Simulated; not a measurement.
# Ga4Sc2, a composed functional: a self-consistent calculation at fixed positions

Program: an electronic-structure code (development build), plane waves with its own PAW datasets. The cell is strained, with displaced atoms. It was generated, and needn't be a real material.

## Input

Lengths are in Å, energies in eV and positions fractional. Keys for the starting density, mixing and convergence are left out.

```yaml
crystal:
  lattice:
    - [0.051673, 4.19804, -0.050275]
    - [6.640639, -2.015106, 0.155589]
    - [-0.083152, 0.052042, -4.441646]
  atoms:
    - { symbol: Ga, position: [0.282149, 0.421346, 0.546197] }
    - { symbol: Ga, position: [0.794978, 0.595334, 0.463676] }
    - { symbol: Sc, position: [0.334703, 0.726121, 0.024958] }
    - { symbol: Sc, position: [0.629283, 0.302941, 0.949138] }
    - { symbol: Ga, position: [0.570863, 0.0225, 0.493134] }
    - { symbol: Ga, position: [0.01408, 0.000231, 0.990631] }
kpoints:
  mp_grid: { grid: [5, 3, 4], shift: [0.5, 0.5, 0.5] }
magnetization:
  spin_polarized: false
scf:
  occupations: { method: gaussian, width: 0.2255 }
  lower_state_search: "off"
hamiltonian:
  pseudopotentials: { kind: paw }
  xc: { exchange: { pbe: 0.69, b88: 0.31 }, correlation: pbe }
basis:
  ecutwfc: 420
```

## Result

- Free energy: -19420.3894 eV per cell, -3236.7316 eV per atom (its zero depends on the PAW datasets)
- Energy extrapolated to zero smearing: -19420.3404 eV per cell
- Valence electrons: 74
- k-points at the start of the run: 30
- Spin: not polarised

Electrons near each atom are the smooth valence density's integral over a sphere (radii in Å: Ga 1.40, Sc 1.40). The spheres may overlap, only waves up to 11 Å⁻¹ are summed, and the values aren't ionic charges.

| Atom | Electrons |
|---|---|
| Ga 1 | 12.22 |
| Ga 2 | 12.18 |
| Sc 3 | 9.49 |
| Sc 4 | 9.54 |
| Ga 5 | 11.86 |
| Ga 6 | 11.95 |

Long-wave Fourier components of the smooth valence density, as its integral over the cell times exp(-iG·r), in electrons:

| h k l | d, Å | Re | Im |
|---|---|---|---|
| 0 1 0 | 6.661 | -1.20 | -0.21 |
| 0 0 1 | 4.438 | -4.91 | 2.14 |
| 1 0 0 | 4.032 | -7.55 | 2.28 |
| 1 -1 0 | 3.973 | 0.78 | -1.73 |
| 0 1 -1 | 3.761 | 7.37 | 2.16 |
| 0 1 1 | 3.629 | 19.2 | -0.04 |
| 0 2 0 | 3.331 | 15.7 | -1.40 |
| 1 1 0 | 3.090 | 3.53 | 7.52 |
| 1 -1 1 | 3.013 | 0.36 | -1.36 |
| 1 -2 0 | 3.012 | -4.82 | 6.17 |
| 1 0 1 | 3.002 | 11.7 | -6.83 |
| 1 0 -1 | 2.967 | 6.76 | -4.58 |
| 1 -1 -1 | 2.911 | 3.19 | -4.85 |
| 0 2 -1 | 2.715 | -11.6 | 4.76 |

This state isn't known to be the ground state.
